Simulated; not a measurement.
# CaPd5, r2SCAN: a self-consistent calculation at fixed positions

Program: an electronic-structure code (development build), plane waves with its own PAW datasets. The cell matches entry 1527060 of the Crystallography Open Database, at 0.969 times its volume per atom.

## Input

Lengths are in Å, energies in eV and positions fractional. Keys for the starting density, mixing and convergence are left out.

```yaml
crystal:
  lattice:
    - [5.0935696, 0.0, 0.0]
    - [-2.5467848, 4.41115795, 0.0]
    - [0.0, 0.0, 4.18015116]
  atoms:
    - { symbol: Ca, position: [0.0, 0.0, 0.0] }
    - { symbol: Pd, position: [0.5, 0.0, 0.5] }
    - { symbol: Pd, position: [0.5, 0.5, 0.5] }
    - { symbol: Pd, position: [0.0, 0.5, 0.5] }
    - { symbol: Pd, position: [0.3333, 0.6667, 0.0] }
    - { symbol: Pd, position: [0.6666, 0.3333, 0.0] }
kpoints:
  mp_grid: { grid: [4, 4, 4], shift: [0.0, 0.0, 0.0] }
magnetization:
  spin_polarized: false
scf:
  occupations: { method: fermi_dirac }
  lower_state_search: "off"
hamiltonian:
  pseudopotentials: { kind: paw }
  xc: r2scan
basis:
  ecutwfc: 500
```

## Result

- Free energy: -36751.7492 eV per cell, -6125.2915 eV per atom (its zero depends on the PAW datasets)
- Energy extrapolated to zero smearing: -36751.6994 eV per cell
- Valence electrons: 100
- k-points at the start of the run: 21
- Spin: not polarised

Electrons near each atom are the smooth valence density's integral over a sphere (radii in Å: Ca 1.40, Pd 1.40). The spheres may overlap, only waves up to 11 Å⁻¹ are summed, and the values aren't ionic charges.

| Atom | Electrons |
|---|---|
| Ca 1 | 8.52 |
| Pd 2 | 17.73 |
| Pd 3 | 17.74 |
| Pd 4 | 17.74 |
| Pd 5 | 17.68 |
| Pd 6 | 17.68 |

Long-wave Fourier components of the smooth valence density, as its integral over the cell times exp(-iG·r), in electrons:

| h k l | d, Å | Re | Im |
|---|---|---|---|
| 1 0 0 | 4.411 | -21.9 | 0.00 |
| 1 -1 0 | 4.411 | -21.9 | 0.00 |
| 0 1 0 | 4.411 | -21.9 | 0.00 |
| 0 0 1 | 4.180 | -7.11 | 0.00 |
| 1 0 1 | 3.034 | 5.61 | 0.00 |
| 1 0 -1 | 3.034 | 5.61 | 0.00 |
| 1 -1 1 | 3.034 | 5.61 | 0.00 |
| 1 -1 -1 | 3.034 | 5.61 | 0.00 |
| 0 1 1 | 3.034 | 5.62 | 0.00 |
| 0 1 -1 | 3.034 | 5.62 | 0.00 |
| 2 -1 0 | 2.547 | 14.7 | 0.01 |
| 1 1 0 | 2.547 | 14.7 | 0.01 |
| 1 -2 0 | 2.547 | 14.7 | 0.01 |
| 2 0 0 | 2.206 | 21.0 | -0.01 |

This state isn't known to be the ground state.
